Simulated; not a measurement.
# Th4Pd2, PBE with spin-orbit coupling: a self-consistent calculation at fixed positions

Program: an electronic-structure code (development build), plane waves with its own PAW datasets. The cell matches entry 1524528 of the Crystallography Open Database, at 1.030 times its volume per atom.

## Input

Lengths are in Å, energies in eV and positions fractional. Keys for the starting density, mixing and convergence are left out.

```yaml
crystal:
  lattice:
    - [0.0, 0.0, 5.999811]
    - [3.692075, -3.692075, 2.999905]
    - [3.692075, 3.692075, -2.999905]
  atoms:
    - { symbol: Th, position: [0.6635, 0.5, 0.827] }
    - { symbol: Th, position: [0.1635, 0.173, 0.5] }
    - { symbol: Th, position: [0.3365, 0.5, 0.173] }
    - { symbol: Th, position: [0.8365, 0.827, 0.5] }
    - { symbol: Pd, position: [0.25, 0.0, 0.0] }
    - { symbol: Pd, position: [0.75, 0.0, 0.0] }
kpoints:
  mp_grid: { grid: [4, 4, 4], shift: [0.0, 0.5, 0.5] }
magnetization:
  noncollinear: true
  spin_orbit: true
scf:
  occupations: { method: fermi_dirac }
hamiltonian:
  pseudopotentials: { kind: paw_fr }
  xc: pbe
basis:
  ecutwfc: 420
```

## Result

- Free energy: -67180.8339 eV per cell, -11196.8056 eV per atom (its zero depends on the PAW datasets)
- Energy extrapolated to zero smearing: -67180.7223 eV per cell
- Valence electrons: 84
- k-points at the start of the run: 64 (the crystal's symmetry wasn't imposed)
- Spin: spinor wavefunctions, with every site's spin moment under 0.01 μB

Electrons near each atom are the smooth valence density's integral over a sphere (radii in Å: Th 1.40, Pd 1.40). The spheres may overlap, only waves up to 11 Å⁻¹ are summed, and the values aren't ionic charges.

| Atom | Electrons |
|---|---|
| Th 1 | 8.54 |
| Th 2 | 8.54 |
| Th 3 | 8.54 |
| Th 4 | 8.54 |
| Pd 5 | 17.35 |
| Pd 6 | 17.35 |

Long-wave Fourier components of the smooth valence density, as its integral over the cell times exp(-iG·r), in electrons:

| h k l | d, Å | Re | Im |
|---|---|---|---|
| 0 0 1 | 5.221 | 22.3 | 0.00 |
| 0 1 0 | 5.221 | 22.3 | 0.00 |
| 0 1 1 | 3.692 | 16.7 | 0.00 |
| 0 1 -1 | 3.692 | 16.7 | 0.00 |
| 2 1 -1 | 3.000 | -8.33 | 0.00 |
| 1 0 1 | 2.893 | -10.5 | 0.00 |
| 1 -1 0 | 2.893 | 10.5 | 0.00 |
| 1 1 1 | 2.893 | 10.5 | 0.00 |
| 1 -1 -1 | 2.893 | -10.5 | 0.00 |
| 1 0 -2 | 2.893 | 10.5 | 0.00 |
| 1 2 0 | 2.893 | -10.5 | 0.00 |
| 1 1 -2 | 2.893 | -10.5 | 0.00 |
| 1 2 -1 | 2.893 | 10.5 | 0.00 |
| 0 0 2 | 2.611 | 22.9 | 0.00 |

This state isn't known to be the ground state.
